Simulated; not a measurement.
# CuO6TeZn2, PBE: a self-consistent calculation at fixed positions

Program: an electronic-structure code (development build), plane waves with its own PAW datasets. The cell is disordered. It was generated, and needn't be a real material.

## Input

Lengths are in Å, energies in eV and positions fractional. Keys for the starting density, mixing and convergence are left out.

```yaml
crystal:
  lattice:
    - [5.745572, -0.174651, -1.217498]
    - [-1.112467, 4.377587, 0.941988]
    - [0.300708, -0.03507, 3.906135]
  atoms:
    - { symbol: Cu, position: [0.483414, 0.631689, 0.166575] }
    - { symbol: O, position: [0.942442, 0.97485, 0.093988] }
    - { symbol: O, position: [0.077955, 0.052862, 0.606052] }
    - { symbol: O, position: [0.11036, 0.337812, 0.196045] }
    - { symbol: O, position: [0.121576, 0.730145, 0.101541] }
    - { symbol: Te, position: [0.445134, 0.064427, 0.504539] }
    - { symbol: O, position: [0.777951, 0.947259, 0.447864] }
    - { symbol: O, position: [0.264987, 0.160473, 0.977478] }
    - { symbol: Zn, position: [0.747264, 0.517328, 0.773494] }
    - { symbol: Zn, position: [0.153478, 0.524477, 0.663703] }
kpoints:
  mp_grid: { grid: [3, 4, 5], shift: [0.0, 0.0, 0.5] }
magnetization:
  spin_polarized: false
scf:
  occupations: { method: fermi_dirac }
  lower_state_search: "off"
hamiltonian:
  pseudopotentials: { kind: paw }
  xc: pbe
basis:
  ecutwfc: 420
```

## Result

- Free energy: -23620.5858 eV per cell, -2362.0586 eV per atom (its zero depends on the PAW datasets)
- Energy extrapolated to zero smearing: -23620.5064 eV per cell
- Valence electrons: 95
- k-points at the start of the run: 31
- Spin: not polarised

Electrons near each atom are the smooth valence density's integral over a sphere (radii in Å: Cu 1.40, O 0.95, Te 1.40, Zn 1.40). The spheres may overlap, only waves up to 11 Å⁻¹ are summed, and the values aren't ionic charges.

| Atom | Electrons |
|---|---|
| Cu 1 | 18.69 |
| O 2 | 5.43 |
| O 3 | 5.58 |
| O 4 | 5.60 |
| O 5 | 5.54 |
| Te 6 | 14.28 |
| O 7 | 5.55 |
| O 8 | 5.62 |
| Zn 9 | 11.29 |
| Zn 10 | 11.72 |

Long-wave Fourier components of the smooth valence density, as its integral over the cell times exp(-iG·r), in electrons:

| h k l | d, Å | Re | Im |
|---|---|---|---|
| 1 0 0 | 5.574 | -5.51 | -12.3 |
| 0 1 0 | 4.346 | -5.62 | 7.26 |
| 1 -1 0 | 4.043 | 8.79 | 5.95 |
| 0 0 1 | 3.843 | -0.66 | -4.14 |
| 1 0 -1 | 3.293 | 6.38 | -13.0 |
| 0 1 1 | 3.111 | -4.39 | 2.57 |
| 1 -1 -1 | 3.103 | -4.86 | 12.4 |
| 1 0 1 | 3.049 | -2.03 | 9.56 |
| 1 1 0 | 3.028 | -2.16 | -6.41 |
| 2 0 0 | 2.787 | 7.93 | -6.02 |
| 2 -1 0 | 2.734 | 5.87 | 7.06 |
| 0 1 -1 | 2.692 | -20.1 | 11.4 |
| 1 -1 1 | 2.549 | 28.3 | -7.44 |
| 1 1 1 | 2.446 | 11.3 | -19.3 |

This state isn't known to be the ground state.
